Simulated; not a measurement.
# Ni4Se8, PBE with spin-orbit coupling: a self-consistent calculation at fixed positions

Program: an electronic-structure code (development build), plane waves with its own PAW datasets. The cell is a known structure type with other elements put in, at an estimated volume. It was generated, and needn't be a real material.

## Input

Lengths are in Å, energies in eV and positions fractional. Keys for the starting density, mixing and convergence are left out.

```yaml
crystal:
  lattice:
    - [5.964267, 0.0, 0.0]
    - [0.0, 5.964267, 0.0]
    - [0.0, 0.0, 5.964267]
  atoms:
    - { symbol: Ni, position: [0.0, 0.0, 0.0] }
    - { symbol: Ni, position: [0.5, 0.0, 0.5] }
    - { symbol: Ni, position: [0.5, 0.5, 0.0] }
    - { symbol: Ni, position: [0.0, 0.5, 0.5] }
    - { symbol: Se, position: [0.39454, 0.39454, 0.39454] }
    - { symbol: Se, position: [0.10546, 0.60546, 0.89454] }
    - { symbol: Se, position: [0.89454, 0.10546, 0.60546] }
    - { symbol: Se, position: [0.60546, 0.89454, 0.10546] }
    - { symbol: Se, position: [0.60546, 0.60546, 0.60546] }
    - { symbol: Se, position: [0.89454, 0.39454, 0.10546] }
    - { symbol: Se, position: [0.10546, 0.89454, 0.39454] }
    - { symbol: Se, position: [0.39454, 0.10546, 0.89454] }
kpoints:
  mp_grid: { grid: [3, 3, 3], shift: [0.0, 0.0, 0.0] }
magnetization:
  noncollinear: true
  spin_orbit: true
scf:
  occupations: { method: fermi_dirac }
hamiltonian:
  pseudopotentials: { kind: paw_fr }
  xc: pbe
basis:
  ecutwfc: 420
```

## Result

- Free energy: -67115.3475 eV per cell, -5592.9456 eV per atom (its zero depends on the PAW datasets)
- Energy extrapolated to zero smearing: -67115.2135 eV per cell
- Valence electrons: 200
- k-points at the start of the run: 4
- Spin: spinor wavefunctions, with every site's spin moment under 0.01 μB

Electrons near each atom are the smooth valence density's integral over a sphere (radii in Å: Ni 1.38, Se 1.40). The spheres may overlap, only waves up to 11 Å⁻¹ are summed, and the values aren't ionic charges.

| Atom | Electrons |
|---|---|
| Ni 1 | 17.73 |
| Ni 2 | 17.73 |
| Ni 3 | 17.73 |
| Ni 4 | 17.73 |
| Se 5 | 15.26 |
| Se 6 | 15.26 |
| Se 7 | 15.26 |
| Se 8 | 15.26 |
| Se 9 | 15.26 |
| Se 10 | 15.26 |
| Se 11 | 15.26 |
| Se 12 | 15.26 |

Long-wave Fourier components of the smooth valence density, as its integral over the cell times exp(-iG·r), in electrons:

| h k l | d, Å | Re | Im |
|---|---|---|---|
| 1 1 1 | 3.443 | 11.9 | 0.00 |
| 1 1 -1 | 3.443 | 11.9 | 0.00 |
| 1 -1 1 | 3.443 | 11.9 | 0.00 |
| 1 -1 -1 | 3.443 | 11.9 | 0.00 |
| 0 0 2 | 2.982 | 75.3 | 0.00 |
| 0 2 0 | 2.982 | 75.3 | 0.00 |
| 2 0 0 | 2.982 | 75.3 | 0.00 |
| 0 2 1 | 2.667 | 47.7 | 0.00 |
| 0 2 -1 | 2.667 | -47.7 | 0.00 |
| 1 0 2 | 2.667 | 47.7 | 0.00 |
| 1 0 -2 | 2.667 | -47.7 | 0.00 |
| 2 1 0 | 2.667 | 47.7 | 0.00 |
| 2 -1 0 | 2.667 | -47.7 | 0.00 |
| 1 1 2 | 2.435 | -35.1 | 0.00 |

This state isn't known to be the ground state.
